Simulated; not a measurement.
# H7Cl2N4Zn, r2SCAN: a self-consistent calculation at fixed positions

Program: an electronic-structure code (development build), plane waves with its own PAW datasets. The cell is a crystal's, with a point defect. It was generated, and needn't be a real material.

## Input

Lengths are in Å, energies in eV and positions fractional. Keys for the starting density, mixing and convergence are left out.

```yaml
crystal:
  lattice:
    - [4.633998, 4.082707, -0.042248]
    - [4.657474, -4.109354, -0.015821]
    - [1.168565, 0.01, -4.079977]
  atoms:
    - { symbol: H, position: [0.316769, 0.000318, 0.490582] }
    - { symbol: H, position: [0.997554, 0.680698, 0.545522] }
    - { symbol: H, position: [0.994072, 0.315278, 0.472049] }
    - { symbol: Cl, position: [0.288582, 0.282668, 0.00692] }
    - { symbol: Cl, position: [0.718962, 0.712895, 0.024385] }
    - { symbol: "N", position: [0.237865, 0.854612, 0.608927] }
    - { symbol: "N", position: [0.13554, 0.75229, 0.38804] }
    - { symbol: "N", position: [0.767512, 0.15147, 0.380827] }
    - { symbol: "N", position: [0.857156, 0.244789, 0.605516] }
    - { symbol: H, position: [0.379691, 0.734266, 0.690259] }
    - { symbol: H, position: [0.260848, 0.618845, 0.350674] }
    - { symbol: H, position: [0.617025, 0.257012, 0.339973] }
    - { symbol: H, position: [0.723156, 0.400423, 0.668324] }
    - { symbol: Zn, position: [0.990094, 0.004403, 0.99883] }
kpoints:
  mp_grid: { grid: [3, 3, 5], shift: [0.0, 0.5, 0.0] }
magnetization:
  spin_polarized: false
scf:
  occupations: { method: fermi_dirac }
  lower_state_search: "off"
hamiltonian:
  pseudopotentials: { kind: paw }
  xc: r2scan
total_charge: 2
basis:
  ecutwfc: 500
```

## Result

- Free energy: -7147.5583 eV per cell, -510.5399 eV per atom (its zero depends on the PAW datasets)
- Energy extrapolated to zero smearing: -7147.4221 eV per cell
- Valence electrons: 51
- k-points at the start of the run: 23
- Spin: not polarised

Electrons near each atom are the smooth valence density's integral over a sphere (radii in Å: H 0.66, Cl 1.28, N 1.02, Zn 1.40). The spheres may overlap, only waves up to 11 Å⁻¹ are summed, and the values aren't ionic charges.

| Atom | Electrons |
|---|---|
| H 1 | 0.85 |
| H 2 | 0.88 |
| H 3 | 0.94 |
| Cl 4 | 5.95 |
| Cl 5 | 5.93 |
| N 6 | 5.13 |
| N 7 | 5.21 |
| N 8 | 4.88 |
| N 9 | 5.21 |
| H 10 | 0.73 |
| H 11 | 0.84 |
| H 12 | 0.80 |
| H 13 | 0.62 |
| Zn 14 | 10.93 |

Long-wave Fourier components of the smooth valence density, as its integral over the cell times exp(-iG·r), in electrons:

| h k l | d, Å | Re | Im |
|---|---|---|---|
| 0 1 0 | 6.054 | 12.4 | -0.20 |
| 1 0 0 | 6.011 | 14.5 | -0.02 |
| 1 1 0 | 4.458 | 15.1 | -0.23 |
| 1 -1 0 | 4.096 | 4.83 | -0.37 |
| 0 0 1 | 4.072 | 3.82 | -1.06 |
| 1 0 1 | 3.725 | 3.98 | 1.13 |
| 0 1 1 | 3.715 | 4.82 | -0.23 |
| 1 1 1 | 3.544 | -1.45 | 1.71 |
| 0 1 -1 | 3.121 | 3.63 | -0.41 |
| 1 0 -1 | 3.103 | 1.42 | 1.12 |
| 0 2 0 | 3.027 | -7.53 | -0.64 |
| 2 0 0 | 3.005 | -5.77 | 1.79 |
| 1 -1 1 | 2.897 | 23.3 | 0.69 |
| 1 -1 -1 | 2.878 | 22.6 | 1.57 |

This state isn't known to be the ground state.
